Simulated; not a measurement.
# Te3Sn2K2, a composed functional: a self-consistent calculation at fixed positions

Program: an electronic-structure code (development build), plane waves with its own PAW datasets. The cell is a known structure type with other elements put in, at an estimated volume. It was generated, and needn't be a real material.

## Input

Lengths are in Å, energies in eV and positions fractional. Keys for the starting density, mixing and convergence are left out.

```yaml
crystal:
  lattice:
    - [3.411564, 1.969668, 5.42993]
    - [-3.411564, 1.969668, 5.42993]
    - [0.0, -3.939336, 5.42993]
  atoms:
    - { symbol: Te, position: [0.0, 0.0, 0.5] }
    - { symbol: Te, position: [0.5, 0.0, 0.0] }
    - { symbol: Te, position: [0.0, 0.5, 0.0] }
    - { symbol: Sn, position: [0.24013, 0.24013, 0.24013] }
    - { symbol: Sn, position: [0.75987, 0.75987, 0.75987] }
    - { symbol: K, position: [0.0, 0.0, 0.0] }
    - { symbol: K, position: [0.5, 0.5, 0.5] }
kpoints:
  mp_grid: { grid: [3, 3, 3], shift: [0.0, 0.0, 0.0] }
magnetization:
  spin_polarized: false
scf:
  occupations: { method: fermi_dirac }
  lower_state_search: "off"
hamiltonian:
  pseudopotentials: { kind: paw }
  xc:
    exchange: { pbe: { weight: 1.0, kappa: 1.221, mu: 0.1931 } }
    correlation: lyp
basis:
  ecutwfc: 420
```

## Result

- Free energy: -35934.4839 eV per cell, -5133.4977 eV per atom (its zero depends on the PAW datasets)
- Energy extrapolated to zero smearing: -35934.4725 eV per cell
- Valence electrons: 94
- k-points at the start of the run: 6
- Spin: not polarised

Electrons near each atom are the smooth valence density's integral over a sphere (radii in Å: Te 1.40, Sn 1.40, K 1.40). The spheres may overlap, only waves up to 11 Å⁻¹ are summed, and the values aren't ionic charges.

| Atom | Electrons |
|---|---|
| Te 1 | 14.85 |
| Te 2 | 14.85 |
| Te 3 | 14.85 |
| Sn 4 | 13.11 |
| Sn 5 | 13.11 |
| K 6 | 7.88 |
| K 7 | 7.87 |

Long-wave Fourier components of the smooth valence density, as its integral over the cell times exp(-iG·r), in electrons:

| h k l | d, Å | Re | Im |
|---|---|---|---|
| 0 0 1 | 5.555 | 14.9 | 0.00 |
| 0 1 0 | 5.555 | 14.9 | 0.00 |
| 1 0 0 | 5.555 | 14.9 | 0.00 |
| 1 1 1 | 5.430 | -44.3 | 0.00 |
| 1 0 1 | 4.783 | -20.8 | 0.00 |
| 0 1 1 | 4.783 | -20.8 | 0.00 |
| 1 1 0 | 4.783 | -20.8 | 0.00 |
| 1 0 -1 | 3.412 | 18.8 | 0.00 |
| 1 -1 0 | 3.412 | 18.8 | 0.00 |
| 0 1 -1 | 3.412 | 18.8 | 0.00 |
| 2 1 1 | 3.353 | 17.8 | 0.00 |
| 1 1 2 | 3.353 | 17.8 | 0.00 |
| 1 2 1 | 3.353 | 17.8 | 0.00 |
| 1 1 -1 | 2.907 | -26.7 | 0.00 |

This state isn't known to be the ground state.
